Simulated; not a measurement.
# K2Te8Al4, r2SCAN: a self-consistent calculation at fixed positions

Program: an electronic-structure code (development build), plane waves with its own PAW datasets. The cell is a slab in vacuum. It was generated, and needn't be a real material.

## Input

Lengths are in Å, energies in eV and positions fractional. Keys for the starting density, mixing and convergence are left out.

```yaml
crystal:
  lattice:
    - [8.450075, 0.0, 0.0]
    - [-0.39778, -10.703775, 0.0]
    - [0.0, 0.0, 16.006777]
  atoms:
    - { symbol: K, position: [0.24003, 0.348949, 0.08272] }
    - { symbol: K, position: [0.696944, 0.039207, 0.260187] }
    - { symbol: Te, position: [0.055703, 0.047892, 0.111509] }
    - { symbol: Te, position: [0.85992, 0.739978, 0.28654] }
    - { symbol: Te, position: [0.365809, 0.840369, 0.229805] }
    - { symbol: Te, position: [0.563663, 0.149684, 0.053978] }
    - { symbol: Te, position: [0.362592, 0.235815, 0.28323] }
    - { symbol: Te, position: [0.556993, 0.552678, 0.115683] }
    - { symbol: Te, position: [0.067502, 0.649872, 0.057543] }
    - { symbol: Te, position: [0.869194, 0.341754, 0.232349] }
    - { symbol: Al, position: [0.193263, 0.047108, 0.25937] }
    - { symbol: Al, position: [0.728434, 0.343522, 0.083513] }
    - { symbol: Al, position: [0.236238, 0.848743, 0.086956] }
    - { symbol: Al, position: [0.695393, 0.539483, 0.255987] }
kpoints:
  mp_grid: { grid: [2, 2, 1], shift: [0.5, 0.5, 0.0] }
magnetization:
  spin_polarized: false
scf:
  occupations: { method: fermi_dirac }
  lower_state_search: "off"
hamiltonian:
  pseudopotentials: { kind: paw }
  xc: r2scan
basis:
  ecutwfc: 500
```

## Result

- Free energy: -61207.4034 eV per cell, -4371.9574 eV per atom (its zero depends on the PAW datasets)
- Energy extrapolated to zero smearing: -61207.1901 eV per cell
- Valence electrons: 158
- k-points at the start of the run: 2
- Spin: not polarised

Electrons near each atom are the smooth valence density's integral over a sphere (radii in Å: K 1.40, Te 1.40, Al 1.40). The spheres may overlap, only waves up to 11 Å⁻¹ are summed, and the values aren't ionic charges.

| Atom | Electrons |
|---|---|
| K 1 | 7.82 |
| K 2 | 7.81 |
| Te 3 | 14.14 |
| Te 4 | 14.04 |
| Te 5 | 14.15 |
| Te 6 | 14.10 |
| Te 7 | 14.11 |
| Te 8 | 14.14 |
| Te 9 | 14.04 |
| Te 10 | 14.15 |
| Al 11 | 1.94 |
| Al 12 | 1.89 |
| Al 13 | 1.92 |
| Al 14 | 1.94 |

Long-wave Fourier components of the smooth valence density, as its integral over the cell times exp(-iG·r), in electrons:

| h k l | d, Å | Re | Im |
|---|---|---|---|
| 0 0 1 | 16.007 | 61.6 | -114 |
| 0 1 0 | 10.704 | 3.70 | -8.38 |
| 0 1 1 | 8.898 | -8.77 | -10.9 |
| 0 1 -1 | 8.898 | 0.75 | -0.19 |
| 1 0 0 | 8.444 | -2.32 | -0.71 |
| 0 0 2 | 8.003 | -34.9 | -52.1 |
| 1 0 1 | 7.469 | 3.40 | -5.41 |
| 1 0 -1 | 7.469 | -3.04 | -10.1 |
| 1 -1 0 | 6.753 | -2.84 | -25.5 |
| 1 1 0 | 6.513 | -3.29 | 5.55 |
| 0 1 2 | 6.410 | -13.1 | 3.37 |
| 0 1 -2 | 6.410 | -4.24 | -6.25 |
| 1 -1 1 | 6.222 | -22.1 | -9.18 |
| 1 -1 -1 | 6.222 | 9.51 | -6.00 |

This state isn't known to be the ground state.
